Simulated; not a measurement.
# Er2B6Mo2, PBE: a self-consistent calculation at fixed positions

Program: an electronic-structure code (development build), plane waves with its own PAW datasets. The cell is disordered. It was generated, and needn't be a real material.

## Input

Lengths are in Å, energies in eV and positions fractional. Keys for the starting density, mixing and convergence are left out.

```yaml
crystal:
  lattice:
    - [5.078621, -0.14496, -0.716722]
    - [-0.365697, 4.936449, 0.194563]
    - [-0.101934, 0.863789, 4.909829]
  atoms:
    - { symbol: Er, position: [0.990513, 0.473906, 0.415615] }
    - { symbol: Er, position: [0.474111, 0.793307, 0.65414] }
    - { symbol: B, position: [0.085971, 0.968487, 0.360325] }
    - { symbol: B, position: [0.173128, 0.762153, 0.988544] }
    - { symbol: Mo, position: [0.962902, 0.23136, 0.958607] }
    - { symbol: Mo, position: [0.492762, 0.070409, 0.099942] }
    - { symbol: B, position: [0.455032, 0.355535, 0.507135] }
    - { symbol: B, position: [0.835073, 0.793943, 0.014139] }
    - { symbol: B, position: [0.335412, 0.453121, 0.143506] }
    - { symbol: B, position: [0.965528, 0.931075, 0.687358] }
kpoints:
  mp_grid: { grid: [4, 4, 4], shift: [0.5, 0.5, 0.5] }
magnetization:
  spin_polarized: false
scf:
  occupations: { method: fermi_dirac }
  lower_state_search: "off"
hamiltonian:
  pseudopotentials: { kind: paw }
  xc: pbe
basis:
  ecutwfc: 420
```

## Result

- Free energy: -35014.5290 eV per cell, -3501.4529 eV per atom (its zero depends on the PAW datasets)
- Energy extrapolated to zero smearing: -35014.1032 eV per cell
- Valence electrons: 90
- k-points at the start of the run: 32
- Spin: not polarised

Electrons near each atom are the smooth valence density's integral over a sphere (radii in Å: Er 1.40, B 1.15, Mo 1.40). The spheres may overlap, only waves up to 11 Å⁻¹ are summed, and the values aren't ionic charges.

| Atom | Electrons |
|---|---|
| Er 1 | 20.50 |
| Er 2 | 20.48 |
| B 3 | 2.92 |
| B 4 | 3.26 |
| Mo 5 | 13.08 |
| Mo 6 | 12.79 |
| B 7 | 2.66 |
| B 8 | 3.15 |
| B 9 | 3.08 |
| B 10 | 3.12 |

Long-wave Fourier components of the smooth valence density, as its integral over the cell times exp(-iG·r), in electrons:

| h k l | d, Å | Re | Im |
|---|---|---|---|
| 1 0 0 | 5.048 | 2.93 | -3.20 |
| 0 1 0 | 4.827 | -0.52 | 2.46 |
| 0 0 1 | 4.821 | -5.45 | 0.86 |
| 0 1 1 | 3.812 | 3.17 | -6.12 |
| 1 0 -1 | 3.768 | -2.34 | 15.3 |
| 1 -1 0 | 3.627 | -26.1 | 18.5 |
| 1 1 0 | 3.365 | -17.7 | -18.4 |
| 1 -1 -1 | 3.332 | 23.2 | -9.31 |
| 1 0 1 | 3.260 | -2.47 | -10.2 |
| 0 1 -1 | 3.115 | 30.0 | -21.2 |
| 1 1 1 | 2.817 | 21.6 | 17.4 |
| 1 1 -1 | 2.706 | -4.45 | -2.80 |
| 1 -1 1 | 2.599 | -4.38 | 1.57 |
| 2 0 0 | 2.524 | 37.3 | 10.0 |

This state isn't known to be the ground state.
